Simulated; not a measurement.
# Sc4Co6Si2, PBE: a self-consistent calculation at fixed positions

Program: an electronic-structure code (development build), plane waves with its own PAW datasets. The cell is disordered. It was generated, and needn't be a real material.

## Input

Lengths are in Å, energies in eV and positions fractional. Keys for the starting density, mixing and convergence are left out.

```yaml
crystal:
  lattice:
    - [4.922563, -0.90631, 0.674549]
    - [-1.034665, 5.517327, 0.564817]
    - [-1.168116, -0.57013, 6.50744]
  atoms:
    - { symbol: Sc, position: [0.349782, 0.813139, 0.558969] }
    - { symbol: Sc, position: [0.601099, 0.518034, 0.350403] }
    - { symbol: Sc, position: [0.567545, 0.741022, 0.970739] }
    - { symbol: Sc, position: [0.112287, 0.8057, 0.166289] }
    - { symbol: Co, position: [0.127659, 0.263122, 0.116543] }
    - { symbol: Co, position: [0.847536, 0.736564, 0.662939] }
    - { symbol: Co, position: [0.336008, 0.255424, 0.654975] }
    - { symbol: Co, position: [0.076754, 0.495626, 0.833071] }
    - { symbol: Co, position: [0.491329, 0.168523, 0.971762] }
    - { symbol: Co, position: [0.789676, 0.115789, 0.721385] }
    - { symbol: Si, position: [0.094716, 0.398176, 0.421695] }
    - { symbol: Si, position: [0.706732, 0.121836, 0.348948] }
kpoints:
  mp_grid: { grid: [4, 4, 3], shift: [0.0, 0.0, 0.0] }
magnetization:
  spin_polarized: false
scf:
  occupations: { method: fermi_dirac }
  lower_state_search: "off"
hamiltonian:
  pseudopotentials: { kind: paw }
  xc: pbe
basis:
  ecutwfc: 420
```

## Result

- Free energy: -40568.2698 eV per cell, -3380.6891 eV per atom (its zero depends on the PAW datasets)
- Energy extrapolated to zero smearing: -40568.0002 eV per cell
- Valence electrons: 154
- k-points at the start of the run: 26
- Spin: not polarised

Electrons near each atom are the smooth valence density's integral over a sphere (radii in Å: Sc 1.40, Co 1.39, Si 1.40). The spheres may overlap, only waves up to 11 Å⁻¹ are summed, and the values aren't ionic charges.

| Atom | Electrons |
|---|---|
| Sc 1 | 10.15 |
| Sc 2 | 10.06 |
| Sc 3 | 9.87 |
| Sc 4 | 9.77 |
| Co 5 | 16.91 |
| Co 6 | 16.77 |
| Co 7 | 16.82 |
| Co 8 | 16.90 |
| Co 9 | 16.73 |
| Co 10 | 16.95 |
| Si 11 | 4.17 |
| Si 12 | 3.75 |

Long-wave Fourier components of the smooth valence density, as its integral over the cell times exp(-iG·r), in electrons:

| h k l | d, Å | Re | Im |
|---|---|---|---|
| 0 0 1 | 6.628 | 10.4 | 33.5 |
| 0 1 0 | 5.300 | -2.56 | -16.1 |
| 1 0 0 | 4.748 | 1.37 | -7.60 |
| 1 -1 0 | 4.347 | 5.09 | 2.18 |
| 0 1 1 | 4.223 | 4.52 | -11.3 |
| 0 1 -1 | 4.060 | -1.90 | -18.1 |
| 1 0 -1 | 3.878 | 14.0 | -12.5 |
| 1 0 1 | 3.842 | -10.5 | -6.80 |
| 1 -1 -1 | 3.707 | -5.13 | 15.0 |
| 1 -1 1 | 3.567 | -14.9 | -1.63 |
| 0 0 2 | 3.314 | -9.77 | -24.8 |
| 1 1 0 | 3.057 | -28.5 | 17.0 |
| 0 1 2 | 2.862 | 0.73 | -16.8 |
| 1 1 1 | 2.794 | -40.1 | -17.4 |

This state isn't known to be the ground state.
